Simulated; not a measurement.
# Re2Sr2Sn2, RPBE: a self-consistent calculation at fixed positions

Program: an electronic-structure code (development build), plane waves with its own PAW datasets. The cell is a known structure type with other elements put in, then strained and with its atoms displaced. It was generated, and needn't be a real material.

## Input

Lengths are in Å, energies in eV and positions fractional. Keys for the starting density, mixing and convergence are left out.

```yaml
crystal:
  lattice:
    - [4.574111, -0.083097, -0.020977]
    - [-0.083097, 4.632198, -0.135528]
    - [-0.034916, -0.225589, 7.884079]
  atoms:
    - { symbol: Re, position: [0.784298, 0.233838, 0.506616] }
    - { symbol: Re, position: [0.254907, 0.759686, 0.525526] }
    - { symbol: Sr, position: [0.23757, 0.257224, 0.152442] }
    - { symbol: Sr, position: [0.766241, 0.796052, 0.834533] }
    - { symbol: Sn, position: [0.253935, 0.230084, 0.706082] }
    - { symbol: Sn, position: [0.787065, 0.732995, 0.293658] }
kpoints:
  mp_grid: { grid: [4, 4, 3], shift: [0.0, 0.0, 0.5] }
magnetization:
  spin_polarized: false
scf:
  occupations: { method: gaussian, width: 0.0296 }
  lower_state_search: "off"
hamiltonian:
  pseudopotentials: { kind: paw }
  xc: rpbe
basis:
  ecutwfc: 420
```

## Result

- Free energy: -40927.3110 eV per cell, -6821.2185 eV per atom (its zero depends on the PAW datasets)
- Energy extrapolated to zero smearing: -40927.3085 eV per cell
- Valence electrons: 78
- k-points at the start of the run: 26
- Spin: not polarised

Electrons near each atom are the smooth valence density's integral over a sphere (radii in Å: Re 1.40, Sr 1.40, Sn 1.40). The spheres may overlap, only waves up to 11 Å⁻¹ are summed, and the values aren't ionic charges.

| Atom | Electrons |
|---|---|
| Re 1 | 13.35 |
| Re 2 | 13.39 |
| Sr 3 | 8.03 |
| Sr 4 | 8.08 |
| Sn 5 | 12.56 |
| Sn 6 | 12.37 |

Long-wave Fourier components of the smooth valence density, as its integral over the cell times exp(-iG·r), in electrons:

| h k l | d, Å | Re | Im |
|---|---|---|---|
| 0 0 1 | 7.874 | -24.9 | 3.16 |
| 0 1 0 | 4.624 | 3.68 | -0.18 |
| 1 0 0 | 4.572 | 5.57 | -0.55 |
| 0 1 -1 | 4.093 | -9.09 | -4.67 |
| 1 0 -1 | 3.972 | -12.0 | 2.08 |
| 0 0 2 | 3.937 | -2.00 | -4.57 |
| 1 0 1 | 3.936 | 8.20 | -2.49 |
| 0 1 1 | 3.890 | 6.80 | 3.66 |
| 1 -1 0 | 3.312 | 9.73 | -0.17 |
| 1 1 0 | 3.193 | -9.34 | 0.14 |
| 1 -1 1 | 3.091 | 15.3 | -1.68 |
| 0 1 -2 | 3.087 | 15.6 | -1.15 |
| 1 -1 -1 | 3.017 | 18.5 | 0.59 |
| 1 1 -1 | 3.009 | -17.1 | 0.72 |

This state isn't known to be the ground state.
